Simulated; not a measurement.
# Mn2Al2Br8, LDA with spin-orbit coupling: a self-consistent calculation at fixed positions

Program: an electronic-structure code (development build), plane waves with its own PAW datasets. The cell is a known structure type with other elements put in, at an estimated volume. It was generated, and needn't be a real material.

## Input

Lengths are in Å, energies in eV and positions fractional. Keys for the starting density, mixing and convergence are left out.

```yaml
crystal:
  lattice:
    - [5.744628, 0.0, 0.0]
    - [0.0, 5.744628, 0.0]
    - [0.0, 0.0, 10.627778]
  atoms:
    - { symbol: Mn, position: [0.5, 0.5, 0.5] }
    - { symbol: Mn, position: [0.5, 0.5, 0.0] }
    - { symbol: Al, position: [0.5, 0.0, 0.25] }
    - { symbol: Al, position: [0.0, 0.5, 0.75] }
    - { symbol: Br, position: [0.74091, 0.22883, 0.37257] }
    - { symbol: Br, position: [0.22883, 0.25909, 0.62743] }
    - { symbol: Br, position: [0.25909, 0.77117, 0.37257] }
    - { symbol: Br, position: [0.77117, 0.74091, 0.62743] }
    - { symbol: Br, position: [0.74091, 0.77117, 0.12743] }
    - { symbol: Br, position: [0.22883, 0.74091, 0.87257] }
    - { symbol: Br, position: [0.25909, 0.22883, 0.12743] }
    - { symbol: Br, position: [0.77117, 0.25909, 0.87257] }
kpoints:
  mp_grid: { grid: [3, 3, 2], shift: [0.0, 0.0, 0.0] }
magnetization:
  noncollinear: true
  spin_orbit: true
scf:
  occupations: { method: fermi_dirac }
hamiltonian:
  pseudopotentials: { kind: paw_fr }
  xc: lda
basis:
  ecutwfc: 420
```

## Result

- Free energy: -30264.5100 eV per cell, -2522.0425 eV per atom (its zero depends on the PAW datasets)
- Energy extrapolated to zero smearing: -30264.0370 eV per cell
- Valence electrons: 92
- k-points at the start of the run: 6
- Spin: spinor wavefunctions, with every site's spin moment under 0.01 μB

Electrons near each atom are the smooth valence density's integral over a sphere (radii in Å: Mn 1.40, Al 1.40, Br 1.40). The spheres may overlap, only waves up to 11 Å⁻¹ are summed, and the values aren't ionic charges.

| Atom | Electrons |
|---|---|
| Mn 1 | 14.31 |
| Mn 2 | 14.31 |
| Al 3 | 2.49 |
| Al 4 | 2.49 |
| Br 5 | 6.14 |
| Br 6 | 6.14 |
| Br 7 | 6.14 |
| Br 8 | 6.14 |
| Br 9 | 6.14 |
| Br 10 | 6.14 |
| Br 11 | 6.14 |
| Br 12 | 6.14 |

Long-wave Fourier components of the smooth valence density, as its integral over the cell times exp(-iG·r), in electrons:

| h k l | d, Å | Re | Im |
|---|---|---|---|
| 0 1 0 | 5.745 | -25.0 | 0.00 |
| 1 0 0 | 5.745 | -25.0 | 0.00 |
| 0 0 2 | 5.314 | 21.6 | 0.00 |
| 0 1 1 | 5.054 | 0.00 | -5.83 |
| 0 1 -1 | 5.054 | 0.00 | 5.83 |
| 1 0 1 | 5.054 | 0.00 | 5.83 |
| 1 0 -1 | 5.054 | 0.00 | -5.83 |
| 1 1 0 | 4.062 | 21.8 | 0.00 |
| 1 -1 0 | 4.062 | 21.8 | 0.00 |
| 0 1 2 | 3.901 | -23.7 | 0.00 |
| 0 1 -2 | 3.901 | -23.7 | 0.00 |
| 1 0 2 | 3.901 | -23.7 | 0.00 |
| 1 0 -2 | 3.901 | -23.7 | 0.00 |
| 1 1 2 | 3.227 | 22.9 | 25.5 |

A later search on this cell and these settings reached a lower state, so the state above isn't the ground state.
